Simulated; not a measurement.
# Ag4Ga4O8, a composed functional: a self-consistent calculation at fixed positions

Program: an electronic-structure code (development build), plane waves with its own PAW datasets. The cell is a slab in vacuum. It was generated, and needn't be a real material.

## Input

Lengths are in Å, energies in eV and positions fractional. Keys for the starting density, mixing and convergence are left out.

```yaml
crystal:
  lattice:
    - [5.330676, 0.0, 0.0]
    - [-0.131671, 5.476746, 0.0]
    - [0.0, 0.0, 16.144868]
  atoms:
    - { symbol: Ag, position: [0.487009, 0.437485, 0.056571] }
    - { symbol: Ag, position: [0.015493, 0.529098, 0.387948] }
    - { symbol: Ag, position: [0.005245, 0.026047, 0.271807] }
    - { symbol: Ag, position: [0.527106, 0.938631, 0.167904] }
    - { symbol: Ga, position: [0.992952, 0.066691, 0.051476] }
    - { symbol: Ga, position: [0.536703, 0.912762, 0.38684] }
    - { symbol: Ga, position: [0.498555, 0.430107, 0.274093] }
    - { symbol: Ga, position: [0.014128, 0.543142, 0.168562] }
    - { symbol: O, position: [0.916171, 0.379185, 0.078087] }
    - { symbol: O, position: [0.461485, 0.596488, 0.360735] }
    - { symbol: O, position: [0.452367, 0.109284, 0.295966] }
    - { symbol: O, position: [0.939246, 0.867911, 0.139443] }
    - { symbol: O, position: [0.325005, 0.040208, 0.031836] }
    - { symbol: O, position: [0.871692, 0.912423, 0.398851] }
    - { symbol: O, position: [0.852602, 0.454931, 0.252144] }
    - { symbol: O, position: [0.347259, 0.529876, 0.179238] }
kpoints:
  mp_grid: { grid: [4, 4, 1], shift: [0.5, 0.0, 0.0] }
magnetization:
  spin_polarized: false
scf:
  occupations: { method: cold, width: 0.0896 }
  lower_state_search: "off"
hamiltonian:
  pseudopotentials: { kind: paw }
  xc: { exchange: r2scan, correlation: pbesol }
basis:
  ecutwfc: 500
```

## Result

- Free energy: -50184.8012 eV per cell, -3136.5501 eV per atom (its zero depends on the PAW datasets)
- Energy extrapolated to zero smearing: -50184.8012 eV per cell
- Valence electrons: 176
- k-points at the start of the run: 8
- Spin: not polarised

Electrons near each atom are the smooth valence density's integral over a sphere (radii in Å: Ag 1.40, Ga 1.40, O 0.95). The spheres may overlap, only waves up to 11 Å⁻¹ are summed, and the values aren't ionic charges.

| Atom | Electrons |
|---|---|
| Ag 1 | 17.94 |
| Ag 2 | 17.87 |
| Ag 3 | 17.95 |
| Ag 4 | 17.94 |
| Ga 5 | 13.01 |
| Ga 6 | 12.88 |
| Ga 7 | 13.81 |
| Ga 8 | 14.08 |
| O 9 | 5.80 |
| O 10 | 5.86 |
| O 11 | 5.76 |
| O 12 | 5.77 |
| O 13 | 5.60 |
| O 14 | 5.64 |
| O 15 | 5.86 |
| O 16 | 5.83 |

Long-wave Fourier components of the smooth valence density, as the integral over the cell of the density times exp(-iG·r), in electrons:

| h k l | d, Å | Re | Im |
|---|---|---|---|
| 0 0 1 | 16.145 | 23.8 | -123 |
| 0 0 2 | 8.072 | -22.4 | -9.30 |
| 0 1 0 | 5.477 | -2.29 | 0.66 |
| 0 0 3 | 5.382 | 18.7 | -30.4 |
| 1 0 0 | 5.329 | 1.25 | 2.06 |
| 0 1 1 | 5.186 | 5.78 | -15.1 |
| 0 1 -1 | 5.186 | -2.13 | -17.4 |
| 1 0 1 | 5.061 | -3.44 | -7.31 |
| 1 0 -1 | 5.061 | -10.2 | -4.31 |
| 0 1 2 | 4.532 | -11.1 | -5.59 |
| 0 1 -2 | 4.532 | 5.02 | -3.34 |
| 1 0 2 | 4.447 | -2.96 | 1.40 |
| 1 0 -2 | 4.447 | 2.24 | -7.39 |
| 0 0 4 | 4.036 | -15.8 | -13.8 |

This state isn't known to be the ground state.
